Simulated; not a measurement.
# Au2Ag2Te8, LDA with spin-orbit coupling: a self-consistent calculation at fixed positions

Program: an electronic-structure code (development build), plane waves with its own PAW datasets. The cell is strained, with displaced atoms. It was generated, and needn't be a real material.

## Input

Lengths are in Å, energies in eV and positions fractional. Keys for the starting density, mixing and convergence are left out.

```yaml
crystal:
  lattice:
    - [-2.919476, -0.009856, 8.24374]
    - [0.05671, 4.365136, 0.015683]
    - [-8.622817, -0.113344, -0.048494]
  atoms:
    - { symbol: Au, position: [0.995224, 0.944301, 0.024864] }
    - { symbol: Au, position: [0.482185, 0.990658, 0.541043] }
    - { symbol: Ag, position: [0.229695, 0.483762, 0.282362] }
    - { symbol: Ag, position: [0.743241, 0.442491, 0.723855] }
    - { symbol: Te, position: [0.979811, 0.040863, 0.699703] }
    - { symbol: Te, position: [0.500494, 0.976541, 0.791782] }
    - { symbol: Te, position: [0.984045, 0.973517, 0.292885] }
    - { symbol: Te, position: [0.506042, 0.982739, 0.181543] }
    - { symbol: Te, position: [0.22718, 0.397105, 0.988571] }
    - { symbol: Te, position: [0.284992, 0.43866, 0.538903] }
    - { symbol: Te, position: [0.744975, 0.561745, 0.056308] }
    - { symbol: Te, position: [0.73384, 0.594634, 0.435925] }
kpoints:
  mp_grid: { grid: [2, 4, 3], shift: [0.5, 0.5, 0.5] }
magnetization:
  noncollinear: true
  spin_orbit: true
scf:
  occupations: { method: fermi_dirac }
hamiltonian:
  pseudopotentials: { kind: paw_fr }
  xc: lda
basis:
  ecutwfc: 420
```

## Result

- Free energy: -95358.7088 eV per cell, -7946.5591 eV per atom (its zero depends on the PAW datasets)
- Energy extrapolated to zero smearing: -95358.6388 eV per cell
- Valence electrons: 204
- k-points at the start of the run: 12
- Spin: spinor wavefunctions, with every site's spin moment under 0.01 μB

Electrons near each atom are the smooth valence density's integral over a sphere (radii in Å: Au 1.40, Ag 1.40, Te 1.40). The spheres may overlap, only waves up to 11 Å⁻¹ are summed, and the values aren't ionic charges.

| Atom | Electrons |
|---|---|
| Au 1 | 18.13 |
| Au 2 | 18.25 |
| Ag 3 | 18.28 |
| Ag 4 | 18.16 |
| Te 5 | 14.03 |
| Te 6 | 14.40 |
| Te 7 | 14.38 |
| Te 8 | 14.06 |
| Te 9 | 14.11 |
| Te 10 | 14.20 |
| Te 11 | 14.10 |
| Te 12 | 14.17 |

Long-wave Fourier components of the smooth valence density, as its integral over the cell times exp(-iG·r), in electrons:

| h k l | d, Å | Re | Im |
|---|---|---|---|
| 1 0 0 | 8.260 | -1.60 | 3.01 |
| 0 0 1 | 8.142 | -4.03 | -3.64 |
| 1 0 1 | 7.076 | 2.73 | -8.80 |
| 1 0 -1 | 5.031 | 37.4 | 11.8 |
| 0 1 0 | 4.364 | 4.53 | 0.45 |
| 2 0 1 | 4.296 | -0.56 | -3.50 |
| 1 0 2 | 4.247 | 3.04 | -2.16 |
| 2 0 0 | 4.130 | 0.12 | 1.86 |
| 0 0 2 | 4.071 | -0.22 | -17.3 |
| 0 1 -1 | 3.890 | -7.82 | -4.63 |
| 1 1 0 | 3.870 | -17.8 | 1.31 |
| 1 -1 0 | 3.848 | 17.2 | 2.61 |
| 0 1 1 | 3.804 | 19.3 | 8.43 |
| 1 -1 1 | 3.744 | 23.0 | -18.6 |

This state isn't known to be the ground state.
